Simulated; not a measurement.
# Ti2V2O6, PBE +U: a self-consistent calculation at fixed positions

Program: an electronic-structure code (development build), plane waves with its own PAW datasets. The cell is a known structure type with other elements put in, at an estimated volume. It was generated, and needn't be a real material.

## Input

Lengths are in Å, energies in eV and positions fractional. Keys for the starting density, mixing and convergence are left out.

```yaml
crystal:
  lattice:
    - [5.23491479, 0.0, 0.0]
    - [2.61745789, -4.95590394, 0.0]
    - [0.0, 0.0, -5.18346584]
  atoms:
    - { symbol: Ti, position: [0.3263, 0.3474, 0.0] }
    - { symbol: Ti, position: [0.6737, 0.6526, 0.0] }
    - { symbol: V, position: [0.1887, 0.6226, 0.5] }
    - { symbol: V, position: [0.8113, 0.3774, 0.5] }
    - { symbol: O, position: [0.5, 0.5, 0.752] }
    - { symbol: O, position: [0.0, 0.5, 0.248] }
    - { symbol: O, position: [0.5, 0.5, 0.248] }
    - { symbol: O, position: [0.0, 0.5, 0.752] }
    - { symbol: O, position: [0.0, 0.0, 0.5] }
    - { symbol: O, position: [0.5, 0.0, 0.0] }
kpoints:
  mp_grid: { grid: [4, 4, 4], shift: [0.0, 0.0, 0.0] }
magnetization:
  spin_polarized: true
scf:
  occupations: { method: fermi_dirac }
hamiltonian:
  pseudopotentials: { kind: paw }
  xc: pbe
  hubbard:
    projectors: all-electron-ortho-atomic
    sites:
      - { species: Ti, l: d, u_eff: 2.93 }
      - { species: V, l: d, u_eff: 1.89 }
basis:
  ecutwfc: 420
```

## Result

- Free energy: -14229.9667 eV per cell, -1422.9967 eV per atom (its zero depends on the PAW datasets)
- Energy extrapolated to zero smearing: -14229.9637 eV per cell
- Valence electrons: 86
- k-points at the start of the run: 36 (the crystal's symmetry wasn't imposed)
- Spin: collinear
- Total spin moment of the cell: about 4.0 μB

Electrons near each atom are the smooth valence density's integral over a sphere (radii in Å: Ti 1.40, V 1.40, O 0.95). The spheres may overlap, only waves up to 11 Å⁻¹ are summed, and the values aren't ionic charges. The spin moments are the program's own, from other spheres that don't overlap.

| Atom | Electrons | Spin moment, μB |
|---|---|---|
| Ti 1 | 12.25 | -0.51 |
| Ti 2 | 12.24 | 0.56 |
| V 3 | 13.19 | 1.45 |
| V 4 | 13.19 | 1.47 |
| O 5 | 5.88 | 0.01 |
| O 6 | 5.88 | 0.01 |
| O 7 | 5.88 | 0.01 |
| O 8 | 5.88 | 0.01 |
| O 9 | 5.66 | -0.19 |
| O 10 | 5.91 | 0.00 |

Long-wave Fourier components of the smooth valence density, as its integral over the cell times exp(-iG·r), in electrons:

| h k l | d, Å | Re | Im |
|---|---|---|---|
| 0 0 1 | 5.184 | -1.88 | 0.00 |
| 0 1 0 | 4.956 | -37.1 | 0.00 |
| 1 1 0 | 4.629 | -0.75 | 0.01 |
| 1 0 0 | 4.629 | -0.75 | -0.01 |
| 0 1 1 | 3.582 | 3.57 | -0.01 |
| 0 1 -1 | 3.582 | 3.57 | -0.01 |
| 1 1 1 | 3.453 | -24.0 | 0.00 |
| 1 1 -1 | 3.453 | -24.0 | 0.00 |
| 1 0 1 | 3.453 | -24.0 | 0.00 |
| 1 0 -1 | 3.453 | -24.0 | -0.01 |
| 1 2 0 | 2.794 | -0.79 | 0.00 |
| 1 -1 0 | 2.794 | -0.79 | 0.00 |
| 2 1 0 | 2.618 | 19.5 | 0.00 |
| 0 0 2 | 2.592 | 19.3 | 0.00 |

This state isn't known to be the ground state.
